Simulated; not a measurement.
# As2Rb2H4O8, r2SCAN: a self-consistent calculation at fixed positions

Program: an electronic-structure code (development build), plane waves with its own PAW datasets. The cell is a crystal's, with a point defect. It was generated, and needn't be a real material.

## Input

Lengths are in Å, energies in eV and positions fractional. Keys for the starting density, mixing and convergence are left out.

```yaml
crystal:
  lattice:
    - [6.239955, 0.135781, 4.624638]
    - [0.035355, 6.245015, 0.137029]
    - [-1.551634, 0.09162, 4.557918]
  atoms:
    - { symbol: As, position: [0.246851, 0.752332, 0.284672] }
    - { symbol: As, position: [0.75482, 0.249113, 0.706615] }
    - { symbol: Rb, position: [0.26225, 0.248834, 0.790679] }
    - { symbol: Rb, position: [0.738094, 0.750445, 0.208407] }
    - { symbol: H, position: [0.413779, 0.752354, 0.79009] }
    - { symbol: H, position: [0.58613, 0.249357, 0.207673] }
    - { symbol: O, position: [0.400025, 0.74857, 0.99787] }
    - { symbol: O, position: [0.600249, 0.247181, 0.005191] }
    - { symbol: O, position: [0.336732, 0.749956, 0.517469] }
    - { symbol: O, position: [0.667763, 0.249666, 0.479103] }
    - { symbol: H, position: [0.000875, 0.497303, 0.49844] }
    - { symbol: O, position: [0.001961, 0.000563, 0.502083] }
    - { symbol: O, position: [0.130613, 0.549903, 0.284533] }
    - { symbol: O, position: [0.870471, 0.049382, 0.716241] }
    - { symbol: O, position: [0.870785, 0.450321, 0.710874] }
    - { symbol: H, position: [0.129417, 0.95309, 0.285509] }
kpoints:
  mp_grid: { grid: [3, 3, 4], shift: [0.0, 0.0, 0.5] }
magnetization:
  spin_polarized: false
scf:
  occupations: { method: fermi_dirac }
  lower_state_search: "off"
hamiltonian:
  pseudopotentials: { kind: paw }
  xc: r2scan
basis:
  ecutwfc: 500
```

## Result

- Free energy: -20887.0730 eV per cell, -1305.4421 eV per atom (its zero depends on the PAW datasets)
- Energy extrapolated to zero smearing: -20887.0730 eV per cell
- Valence electrons: 100
- k-points at the start of the run: 18
- Spin: not polarised

Electrons near each atom are the smooth valence density's integral over a sphere (radii in Å: As 1.40, Rb 1.40, H 0.66, O 0.95). The spheres may overlap, only waves up to 11 Å⁻¹ are summed, and the values aren't ionic charges.

| Atom | Electrons |
|---|---|
| As 1 | 18.52 |
| As 2 | 19.79 |
| Rb 3 | 7.44 |
| Rb 4 | 7.45 |
| H 5 | 1.03 |
| H 6 | 1.09 |
| O 7 | 6.25 |
| O 8 | 6.19 |
| O 9 | 6.10 |
| O 10 | 6.20 |
| H 11 | 0.75 |
| O 12 | 6.18 |
| O 13 | 6.00 |
| O 14 | 6.50 |
| O 15 | 6.02 |
| H 16 | 0.82 |

Long-wave Fourier components of the smooth valence density, as its integral over the cell times exp(-iG·r), in electrons:

| h k l | d, Å | Re | Im |
|---|---|---|---|
| 1 0 0 | 7.396 | 1.99 | 3.35 |
| 0 1 0 | 6.240 | 0.60 | -1.33 |
| 1 1 0 | 4.829 | 33.9 | 1.74 |
| 1 -1 0 | 4.712 | -30.7 | 4.16 |
| 0 0 1 | 4.584 | -12.0 | 3.85 |
| 1 0 1 | 4.568 | -34.1 | 1.91 |
| 1 1 1 | 3.765 | -7.60 | 3.25 |
| 0 1 1 | 3.746 | 30.6 | 4.70 |
| 2 0 0 | 3.698 | -29.1 | 4.28 |
| 0 1 -1 | 3.645 | -36.5 | -2.86 |
| 1 -1 1 | 3.611 | 5.71 | 1.46 |
| 1 0 -1 | 3.454 | 9.10 | -3.98 |
| 2 0 1 | 3.433 | -14.1 | -0.83 |
| 2 1 0 | 3.216 | -7.39 | 3.59 |

This state isn't known to be the ground state.
